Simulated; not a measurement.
# O4Fe2Na2, PBE +U with spin-orbit coupling: a self-consistent calculation at fixed positions

Program: an electronic-structure code (development build), plane waves with its own PAW datasets. The cell is a known structure type with other elements put in, at an estimated volume. It was generated, and needn't be a real material.

## Input

Lengths are in Å, energies in eV and positions fractional. Keys for the starting density, mixing and convergence are left out.

```yaml
crystal:
  lattice:
    - [-0.719648, 4.364645, -5.327105]
    - [2.71137, -1.454882, 0.0]
    - [0.719648, 1.454881, 5.327105]
  atoms:
    - { symbol: O, position: [0.2415, 0.761, 0.0365] }
    - { symbol: O, position: [0.7415, 0.761, 0.5365] }
    - { symbol: O, position: [0.2585, 0.239, 0.4635] }
    - { symbol: O, position: [0.7585, 0.239, 0.9635] }
    - { symbol: Fe, position: [0.0, 0.0, 0.0], spin: 4, spin_axis: [0.12923, 0.26125, 0.95658] }
    - { symbol: Fe, position: [0.5, 0.0, 0.5], spin: -4, spin_axis: [0.12923, 0.26125, 0.95658] }
    - { symbol: Na, position: [0.0, 0.5, 0.5] }
    - { symbol: Na, position: [0.5, 0.5, 0.0] }
kpoints:
  mp_grid: { grid: [4, 7, 4], shift: [0.5, 0.0, 0.5] }
magnetization:
  noncollinear: true
  spin_orbit: true
scf:
  occupations: { method: fermi_dirac }
hamiltonian:
  pseudopotentials: { kind: paw_fr }
  xc: pbe
  hubbard:
    projectors: all-electron-ortho-atomic
    sites: [{ species: Fe, l: d, u_eff: 1.56 }]
basis:
  ecutwfc: 420
```

## Result

- Free energy: -14203.5730 eV per cell, -1775.4466 eV per atom (its zero depends on the PAW datasets)
- Energy extrapolated to zero smearing: -14203.5595 eV per cell
- Valence electrons: 74
- k-points at the start of the run: 56
- Spin: spinor wavefunctions
- Total spin moment of the cell: about (0.0, 0.0, 0.0) μB

Electrons near each atom are the smooth valence density's integral over a sphere (radii in Å: O 0.95, Fe 1.40, Na 1.40). The spheres may overlap, only waves up to 11 Å⁻¹ are summed, and the values aren't ionic charges. The spin moments are the program's own, under a smooth weight round each atom that overlaps its neighbours', so an atom can show some of a neighbour's spin and they needn't add up to the total.

| Atom | Electrons | Spin moment (x, y, z), μB |
|---|---|---|
| O 1 | 5.71 | 0.02, 0.14, 0.02 |
| O 2 | 5.71 | -0.02, -0.14, -0.02 |
| O 3 | 5.71 | -0.02, -0.14, -0.02 |
| O 4 | 5.71 | 0.02, 0.14, 0.02 |
| Fe 5 | 15.83 | 0.52, 3.71, 0.49 |
| Fe 6 | 15.83 | -0.52, -3.71, -0.49 |
| Na 7 | 8.58 | 0.00, -0.02, 0.00 |
| Na 8 | 8.58 | 0.00, 0.02, 0.00 |

Eigenvalues of the Hubbard occupation matrices (spin and orbital together):

- Fe 5 3d: 0.12 0.14 0.16 0.27 0.31 0.98 0.99 1.00 1.00 1.00
- Fe 6 3d: 0.12 0.14 0.16 0.27 0.31 0.98 0.99 1.00 1.00 1.00

Long-wave Fourier components of the smooth valence density, as the integral over the cell of the density times exp(-iG·r), in electrons:

| h k l | d, Å | Re | Im |
|---|---|---|---|
| 1 0 -1 | 5.327 | 18.2 | 0.00 |
| 0 1 0 | 2.687 | 9.42 | 0.00 |
| 2 0 -2 | 2.664 | 19.5 | 0.00 |
| 1 -1 -1 | 2.540 | 17.6 | 0.00 |
| 2 -1 0 | 2.525 | 5.02 | 0.00 |
| 1 0 1 | 2.525 | 5.01 | 0.00 |
| 1 -1 1 | 2.453 | 16.6 | 0.00 |
| 2 0 0 | 2.453 | 16.6 | 0.00 |
| 1 1 -1 | 2.280 | 44.4 | 0.00 |
| 3 -1 -1 | 2.142 | 40.9 | 0.00 |
| 0 0 2 | 2.142 | 40.8 | 0.00 |
| 2 -1 -2 | 2.033 | -1.10 | 0.00 |
| 0 1 -2 | 2.016 | 1.53 | 0.00 |
| 3 0 -1 | 2.016 | 1.54 | 0.00 |

This state isn't known to be the ground state.
